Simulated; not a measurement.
# Fe4Si2O8, PBE +U: a self-consistent calculation at fixed positions

Program: an electronic-structure code (development build), plane waves with its own PAW datasets. The cell matches entry 9005826 of the Crystallography Open Database, at 0.983 times its volume per atom.

## Input

Lengths are in Å, energies in eV and positions fractional. Keys for the starting density, mixing and convergence are left out.

```yaml
crystal:
  lattice:
    - [0.0, 4.14593346, 4.14593346]
    - [4.14593346, 0.0, 4.14593346]
    - [4.14593346, 4.14593346, 0.0]
  atoms:
    - { symbol: Fe, position: [0.625, 0.625, 0.625], spin: 4.0 }
    - { symbol: Fe, position: [0.125, 0.625, 0.625], spin: -4.0 }
    - { symbol: Fe, position: [0.625, 0.625, 0.125], spin: 4.0 }
    - { symbol: Fe, position: [0.625, 0.125, 0.625], spin: -4.0 }
    - { symbol: Si, position: [0.0, 0.0, 0.0] }
    - { symbol: Si, position: [0.25, 0.25, 0.25] }
    - { symbol: O, position: [0.3654, 0.3654, 0.3654] }
    - { symbol: O, position: [0.3462, 0.8846, 0.8846] }
    - { symbol: O, position: [0.3654, 0.3654, 0.9038] }
    - { symbol: O, position: [0.8846, 0.3462, 0.8846] }
    - { symbol: O, position: [0.9038, 0.3654, 0.3654] }
    - { symbol: O, position: [0.8846, 0.8846, 0.8846] }
    - { symbol: O, position: [0.3654, 0.9038, 0.3654] }
    - { symbol: O, position: [0.8846, 0.8846, 0.3462] }
kpoints:
  mp_grid: { grid: [4, 4, 4], shift: [0.0, 0.0, 0.0] }
magnetization:
  spin_polarized: true
scf:
  occupations: { method: gaussian, width: 0.1173 }
hamiltonian:
  pseudopotentials: { kind: paw }
  xc: pbe
  hubbard:
    projectors: all-electron-ortho-atomic
    sites:
      - { species: Fe, l: d, u_eff: 3.76 }
      - { species: O, l: p, u_eff: 4.85 }
basis:
  ecutwfc: 420
```

## Result

- Free energy: -23720.5178 eV per cell, -1694.3227 eV per atom (its zero depends on the PAW datasets)
- Energy extrapolated to zero smearing: -23720.5178 eV per cell
- Valence electrons: 120
- k-points at the start of the run: 18
- Spin: collinear
- Total spin moment of the cell: about 0.0 μB

Electrons near each atom are the smooth valence density's integral over a sphere (radii in Å: Fe 1.40, Si 1.40, O 0.95). The spheres may overlap, only waves up to 11 Å⁻¹ are summed, and the values aren't ionic charges. The spin moments are the program's own, from other spheres that don't overlap.

| Atom | Electrons | Spin moment, μB |
|---|---|---|
| Fe 1 | 15.31 | 3.52 |
| Fe 2 | 15.31 | -3.52 |
| Fe 3 | 15.31 | 3.52 |
| Fe 4 | 15.31 | -3.52 |
| Si 5 | 6.66 | 0.00 |
| Si 6 | 6.66 | 0.00 |
| O 7 | 5.90 | -0.03 |
| O 8 | 5.90 | 0.03 |
| O 9 | 5.90 | -0.03 |
| O 10 | 5.90 | 0.03 |
| O 11 | 5.90 | 0.03 |
| O 12 | 5.90 | -0.03 |
| O 13 | 5.90 | 0.03 |
| O 14 | 5.90 | -0.03 |

Long-wave Fourier components of the smooth valence density, as its integral over the cell times exp(-iG·r), in electrons:

| h k l | d, Å | Re | Im |
|---|---|---|---|
| 0 1 0 | 4.787 | -14.3 | 14.3 |
| 1 0 0 | 4.787 | -14.3 | 14.3 |
| 1 1 1 | 4.787 | -14.3 | -14.3 |
| 0 0 1 | 4.787 | -14.3 | 14.3 |
| 0 1 -1 | 2.932 | 2.30 | 0.00 |
| 1 0 -1 | 2.932 | 2.30 | 0.00 |
| 1 1 2 | 2.932 | 2.28 | 0.00 |
| 1 2 1 | 2.932 | 2.30 | 0.00 |
| 1 -1 0 | 2.932 | 2.28 | 0.00 |
| 2 1 1 | 2.932 | 2.30 | 0.00 |
| 2 2 1 | 2.500 | 15.4 | -15.4 |
| 0 1 2 | 2.500 | 15.4 | 15.4 |
| 0 2 1 | 2.500 | 15.4 | 15.4 |
| 1 0 2 | 2.500 | 15.4 | 15.4 |

This state isn't known to be the ground state.
